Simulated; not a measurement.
# Ge2Hg2Sr4O8, PBE: a self-consistent calculation at fixed positions

Program: an electronic-structure code (development build), plane waves with its own PAW datasets. The cell is a known structure type with other elements put in, at an estimated volume. It was generated, and needn't be a real material.

## Input

Lengths are in Å, energies in eV and positions fractional. Keys for the starting density, mixing and convergence are left out.

```yaml
crystal:
  lattice:
    - [7.889908, 0.0, 0.0]
    - [0.0, 6.156522, 0.0]
    - [0.006772, 0.0, 5.876374]
  atoms:
    - { symbol: Ge, position: [0.2471, 0.68457, 0.0045] }
    - { symbol: Ge, position: [0.7471, 0.31543, 0.5045] }
    - { symbol: Hg, position: [0.0, 0.18611, 0.0] }
    - { symbol: Hg, position: [0.5, 0.81389, 0.5] }
    - { symbol: Sr, position: [0.2504, 0.3202, 0.4891] }
    - { symbol: Sr, position: [0.7504, 0.6798, 0.9891] }
    - { symbol: Sr, position: [0.9953, 0.8197, 0.4915] }
    - { symbol: Sr, position: [0.4953, 0.1803, 0.9915] }
    - { symbol: O, position: [0.222, 0.3841, 0.9235] }
    - { symbol: O, position: [0.722, 0.6159, 0.4235] }
    - { symbol: O, position: [0.2741, 0.7067, 0.33] }
    - { symbol: O, position: [0.7741, 0.2933, 0.83] }
    - { symbol: O, position: [0.0473, 0.8465, 0.9205] }
    - { symbol: O, position: [0.5473, 0.1535, 0.4205] }
    - { symbol: O, position: [0.4515, 0.7933, 0.8629] }
    - { symbol: O, position: [0.9515, 0.2067, 0.3629] }
kpoints:
  mp_grid: { grid: [3, 3, 3], shift: [0.0, 0.0, 0.0] }
magnetization:
  spin_polarized: false
scf:
  occupations: { method: tetrahedron }
  lower_state_search: "off"
hamiltonian:
  pseudopotentials: { kind: paw }
  xc: pbe
basis:
  ecutwfc: 420
```

## Result

- Free energy: -54936.9341 eV per cell, -3433.5584 eV per atom (its zero depends on the PAW datasets)
- Valence electrons: 156
- k-points at the start of the run: 10
- Spin: not polarised

Electrons near each atom are the smooth valence density's integral over a sphere (radii in Å: Ge 1.40, Hg 1.40, Sr 1.40, O 0.95). The spheres may overlap, only waves up to 11 Å⁻¹ are summed, and the values aren't ionic charges.

| Atom | Electrons |
|---|---|
| Ge 1 | 13.60 |
| Ge 2 | 13.60 |
| Hg 3 | 18.82 |
| Hg 4 | 18.82 |
| Sr 5 | 8.05 |
| Sr 6 | 8.05 |
| Sr 7 | 8.09 |
| Sr 8 | 8.09 |
| O 9 | 5.65 |
| O 10 | 5.65 |
| O 11 | 5.67 |
| O 12 | 5.67 |
| O 13 | 5.64 |
| O 14 | 5.64 |
| O 15 | 5.65 |
| O 16 | 5.65 |

Long-wave Fourier components of the smooth valence density, as its integral over the cell times exp(-iG·r), in electrons:

| h k l | d, Å | Re | Im |
|---|---|---|---|
| 0 1 0 | 6.157 | 1.87 | 0.00 |
| 1 1 0 | 4.854 | 17.5 | -21.6 |
| 1 -1 0 | 4.854 | -17.5 | 21.6 |
| 1 0 1 | 4.715 | 22.2 | -20.5 |
| 1 0 -1 | 4.710 | 26.2 | -17.9 |
| 0 1 1 | 4.251 | 0.70 | -5.10 |
| 0 1 -1 | 4.251 | -0.70 | -5.10 |
| 2 0 0 | 3.945 | 5.83 | -0.41 |
| 1 1 1 | 3.744 | 8.97 | 6.14 |
| 1 -1 1 | 3.744 | 8.97 | 6.14 |
| 1 1 -1 | 3.741 | 7.11 | 7.19 |
| 1 -1 -1 | 3.741 | 7.11 | 7.19 |
| 2 1 0 | 3.321 | 43.4 | 0.59 |
| 2 -1 0 | 3.321 | 43.4 | 0.59 |

This state isn't known to be the ground state.
